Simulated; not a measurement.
# Pd3Lu, r2SCAN: a self-consistent calculation at fixed positions

Program: an electronic-structure code (development build), plane waves with its own PAW datasets. The cell is a known structure type with other elements put in, at an estimated volume. It was generated, and needn't be a real material.

## Input

Lengths are in Å, energies in eV and positions fractional. Keys for the starting density, mixing and convergence are left out.

```yaml
crystal:
  lattice:
    - [4.008249, 0.0, 0.0]
    - [0.0, 4.008249, 0.0]
    - [0.0, 0.0, 4.008249]
  atoms:
    - { symbol: Pd, position: [0.0, 0.5, 0.5] }
    - { symbol: Pd, position: [0.5, 0.0, 0.5] }
    - { symbol: Pd, position: [0.5, 0.5, 0.0] }
    - { symbol: Lu, position: [0.0, 0.0, 0.0] }
kpoints:
  mp_grid: { grid: [5, 5, 5], shift: [0.5, 0.5, 0.5] }
magnetization:
  spin_polarized: false
scf:
  occupations: { method: fermi_dirac }
  lower_state_search: "off"
hamiltonian:
  pseudopotentials: { kind: paw }
  xc: r2scan
basis:
  ecutwfc: 500
```

## Result

- Free energy: -35704.6021 eV per cell, -8926.1505 eV per atom (its zero depends on the PAW datasets)
- Energy extrapolated to zero smearing: -35704.5697 eV per cell
- Valence electrons: 79
- k-points at the start of the run: 10
- Spin: not polarised

Electrons near each atom are the smooth valence density's integral over a sphere (radii in Å: Pd 1.40, Lu 1.40). The spheres may overlap, only waves up to 11 Å⁻¹ are summed, and the values aren't ionic charges.

| Atom | Electrons |
|---|---|
| Pd 1 | 17.48 |
| Pd 2 | 17.48 |
| Pd 3 | 17.48 |
| Lu 4 | 23.09 |

Long-wave Fourier components of the smooth valence density, as its integral over the cell times exp(-iG·r), in electrons:

| h k l | d, Å | Re | Im |
|---|---|---|---|
| 0 0 1 | 4.008 | 5.77 | 0.00 |
| 0 1 0 | 4.008 | 5.77 | 0.00 |
| 1 0 0 | 4.008 | 5.77 | 0.00 |
| 0 1 1 | 2.834 | 5.46 | 0.00 |
| 0 1 -1 | 2.834 | 5.46 | 0.00 |
| 1 0 1 | 2.834 | 5.46 | 0.00 |
| 1 0 -1 | 2.834 | 5.46 | 0.00 |
| 1 1 0 | 2.834 | 5.46 | 0.00 |
| 1 -1 0 | 2.834 | 5.46 | 0.00 |
| 1 1 1 | 2.314 | 41.4 | 0.00 |
| 1 1 -1 | 2.314 | 41.4 | 0.00 |
| 1 -1 1 | 2.314 | 41.4 | 0.00 |
| 1 -1 -1 | 2.314 | 41.4 | 0.00 |
| 0 0 2 | 2.004 | 34.9 | 0.00 |

This state isn't known to be the ground state.
